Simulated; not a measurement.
# Cu2La2Se2O2, PBE +U: a self-consistent calculation at fixed positions

Program: an electronic-structure code (development build), plane waves with its own PAW datasets. The cell is strained, with displaced atoms. It was generated, and needn't be a real material.

## Input

Lengths are in Å, energies in eV and positions fractional. Keys for the starting density, mixing and convergence are left out.

```yaml
crystal:
  lattice:
    - [4.251315, -0.014865, -0.206291]
    - [-0.014865, 4.203225, -0.048724]
    - [-0.446223, -0.105394, 8.551252]
  atoms:
    - { symbol: Cu, position: [0.227021, 0.789064, 0.500074] }
    - { symbol: Cu, position: [0.758626, 0.239369, 0.499368] }
    - { symbol: La, position: [0.233426, 0.255528, 0.147136] }
    - { symbol: La, position: [0.758704, 0.727269, 0.853516] }
    - { symbol: Se, position: [0.241195, 0.263808, 0.673852] }
    - { symbol: Se, position: [0.745152, 0.751609, 0.32498] }
    - { symbol: O, position: [0.247079, 0.758727, 0.010383] }
    - { symbol: O, position: [0.732258, 0.26768, 0.000755] }
kpoints:
  mp_grid: { grid: [4, 4, 2], shift: [0.0, 0.5, 0.0] }
magnetization:
  spin_polarized: true
scf:
  occupations: { method: fermi_dirac }
hamiltonian:
  pseudopotentials: { kind: paw }
  xc: pbe
  hubbard:
    projectors: all-electron-ortho-atomic
    sites: [{ species: Cu, l: d, u: 6.91, j: 0.97 }]
basis:
  ecutwfc: 420
```

## Result

- Free energy: -37833.2128 eV per cell, -4729.1516 eV per atom (its zero depends on the PAW datasets)
- Energy extrapolated to zero smearing: -37833.2128 eV per cell
- Valence electrons: 104
- k-points at the start of the run: 16
- Spin: collinear, with every site's spin moment under 0.01 μB

Electrons near each atom are the smooth valence density's integral over a sphere (radii in Å: Cu 1.40, La 1.40, Se 1.40, O 0.95). The spheres may overlap, only waves up to 11 Å⁻¹ are summed, and the values aren't ionic charges.

| Atom | Electrons |
|---|---|
| Cu 1 | 18.50 |
| Cu 2 | 18.50 |
| La 3 | 8.20 |
| La 4 | 8.20 |
| Se 5 | 15.13 |
| Se 6 | 15.12 |
| O 7 | 5.66 |
| O 8 | 5.66 |

Long-wave Fourier components of the smooth valence density, as its integral over the cell times exp(-iG·r), in electrons:

| h k l | d, Å | Re | Im |
|---|---|---|---|
| 0 0 1 | 8.518 | -27.3 | -0.56 |
| 0 0 2 | 4.259 | 25.1 | -0.74 |
| 1 0 0 | 4.235 | 4.07 | 0.15 |
| 0 1 0 | 4.202 | 2.68 | -0.45 |
| 1 0 -1 | 3.954 | -16.3 | -0.79 |
| 0 1 -1 | 3.806 | -18.9 | 2.07 |
| 0 1 1 | 3.732 | 8.13 | -1.06 |
| 1 0 1 | 3.648 | 9.79 | 0.65 |
| 1 0 -2 | 3.166 | 29.7 | 1.05 |
| 0 1 -2 | 3.029 | 29.9 | -0.95 |
| 1 -1 0 | 2.996 | -7.44 | -3.39 |
| 1 1 0 | 2.970 | 8.58 | -1.95 |
| 0 1 2 | 2.955 | -19.4 | -0.10 |
| 1 1 -1 | 2.884 | -14.2 | 1.00 |

This state isn't known to be the ground state.
